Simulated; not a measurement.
# WB2, a composed functional: a self-consistent calculation at fixed positions

Program: an electronic-structure code (development build), plane waves with its own PAW datasets. The cell is a known structure type with other elements put in, then strained and with its atoms displaced. It was generated, and needn't be a real material.

## Input

Lengths are in Å, energies in eV and positions fractional. Keys for the starting density, mixing and convergence are left out.

```yaml
crystal:
  lattice:
    - [2.461955, 0.004416, 0.005576]
    - [-1.227153, 2.135167, -0.006429]
    - [0.008333, -1.433119, 4.913376]
  atoms:
    - { symbol: W, position: [0.999231, 0.028915, 0.004626] }
    - { symbol: B, position: [0.217899, 0.517757, 0.736214] }
    - { symbol: B, position: [0.438634, 0.871154, 0.278826] }
kpoints:
  mp_grid: { grid: [8, 9, 4], shift: [0.5, 0.5, 0.0] }
magnetization:
  spin_polarized: false
scf:
  occupations: { method: fermi_dirac }
  lower_state_search: "off"
hamiltonian:
  pseudopotentials: { kind: paw }
  xc: { exchange: { rpbe: 0.13, rpw86: 0.87 }, correlation: lda }
basis:
  ecutwfc: 420
```

## Result

- Free energy: -10849.3480 eV per cell, -3616.4493 eV per atom (its zero depends on the PAW datasets)
- Energy extrapolated to zero smearing: -10849.3385 eV per cell
- Valence electrons: 20
- k-points at the start of the run: 144
- Spin: not polarised

Electrons near each atom are the smooth valence density's integral over a sphere (radii in Å: W 1.40, B 1.15). The spheres may overlap, only waves up to 11 Å⁻¹ are summed, and the values aren't ionic charges.

| Atom | Electrons |
|---|---|
| W 1 | 15.10 |
| B 2 | 3.65 |
| B 3 | 3.53 |

Long-wave Fourier components of the smooth valence density, as its integral over the cell times exp(-iG·r), in electrons:

| h k l | d, Å | Re | Im |
|---|---|---|---|
| 0 0 1 | 4.911 | 10.4 | -0.27 |
| 0 0 2 | 2.455 | 3.71 | -0.14 |
| 0 1 -1 | 2.116 | 4.06 | 0.34 |
| 1 0 0 | 2.115 | 4.06 | -0.89 |
| 1 -1 0 | 2.107 | 3.59 | 1.73 |
| 1 0 -1 | 2.051 | 3.87 | -0.54 |
| 0 1 0 | 2.051 | 3.92 | -0.16 |
| 1 -1 1 | 2.049 | 3.88 | 1.00 |
| 0 1 -2 | 1.851 | 3.46 | -0.73 |
| 1 0 1 | 1.850 | 3.55 | 0.29 |
| 1 -1 -1 | 1.839 | 3.31 | 0.57 |
| 1 -1 2 | 1.731 | 3.10 | -0.06 |
| 1 0 -2 | 1.728 | 2.92 | 0.53 |
| 0 1 1 | 1.727 | 2.85 | -0.99 |

This state isn't known to be the ground state.
